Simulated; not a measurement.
# Cl6Cs2Ag2, a composed functional: a self-consistent calculation at fixed positions

Program: an electronic-structure code (development build), plane waves with its own PAW datasets. The cell matches entry 1509779 of the Crystallography Open Database, at 0.980 times its volume per atom.

## Input

Lengths are in Å, energies in eV and positions fractional. Keys for the starting density, mixing and convergence are left out.

```yaml
crystal:
  lattice:
    - [0.0, 7.173676, 0.0]
    - [7.173676, 0.0, 0.0]
    - [3.586838, 3.586838, -5.375564]
  atoms:
    - { symbol: Cl, position: [0.2164, 0.2164, 0.0] }
    - { symbol: Cl, position: [0.2164, 0.7836, 0.0] }
    - { symbol: Cl, position: [0.7836, 0.7836, 0.0] }
    - { symbol: Cl, position: [0.7836, 0.2164, 0.0] }
    - { symbol: Cs, position: [0.75, 0.25, 0.5] }
    - { symbol: Cs, position: [0.25, 0.75, 0.5] }
    - { symbol: Ag, position: [0.5, 0.5, 0.0] }
    - { symbol: Ag, position: [0.0, 0.0, 0.0] }
    - { symbol: Cl, position: [0.2904, 0.2904, 0.4192] }
    - { symbol: Cl, position: [0.7096, 0.7096, 0.5808] }
kpoints:
  mp_grid: { grid: [3, 3, 4], shift: [0.5, 0.5, 0.5] }
magnetization:
  spin_polarized: false
scf:
  occupations: { method: fermi_dirac }
  lower_state_search: "off"
hamiltonian:
  pseudopotentials: { kind: paw }
  xc: { exchange: r2scan, correlation: pbesol }
basis:
  ecutwfc: 500
```

## Result

- Free energy: -33148.8617 eV per cell, -3314.8862 eV per atom (its zero depends on the PAW datasets)
- Energy extrapolated to zero smearing: -33148.8599 eV per cell
- Valence electrons: 98
- k-points at the start of the run: 12
- Spin: not polarised

Electrons near each atom are the smooth valence density's integral over a sphere (radii in Å: Cl 1.28, Cs 1.40, Ag 1.40). The spheres may overlap, only waves up to 11 Å⁻¹ are summed, and the values aren't ionic charges.

| Atom | Electrons |
|---|---|
| Cl 1 | 6.34 |
| Cl 2 | 6.34 |
| Cl 3 | 6.34 |
| Cl 4 | 6.34 |
| Cs 5 | 6.69 |
| Cs 6 | 6.69 |
| Ag 7 | 18.16 |
| Ag 8 | 18.63 |
| Cl 9 | 6.33 |
| Cl 10 | 6.33 |

Long-wave Fourier components of the smooth valence density, as its integral over the cell times exp(-iG·r), in electrons:

| h k l | d, Å | Re | Im |
|---|---|---|---|
| 0 1 0 | 5.967 | 1.88 | 0.00 |
| 0 1 1 | 5.967 | 1.88 | 0.00 |
| 1 0 0 | 5.967 | 1.88 | 0.00 |
| 1 0 1 | 5.967 | 1.88 | 0.00 |
| 0 0 1 | 5.376 | 33.2 | 0.00 |
| 1 1 1 | 5.073 | 32.6 | 0.00 |
| 1 -1 0 | 5.073 | 32.6 | 0.00 |
| 1 1 0 | 3.689 | 29.7 | 0.00 |
| 1 1 2 | 3.689 | 29.7 | 0.00 |
| 1 -1 1 | 3.689 | 29.7 | 0.00 |
| 1 -1 -1 | 3.689 | 29.7 | 0.00 |
| 0 2 1 | 3.587 | 28.9 | 0.00 |
| 2 0 1 | 3.587 | 28.9 | 0.00 |
| 0 1 2 | 3.206 | 8.50 | 0.00 |

This state isn't known to be the ground state.
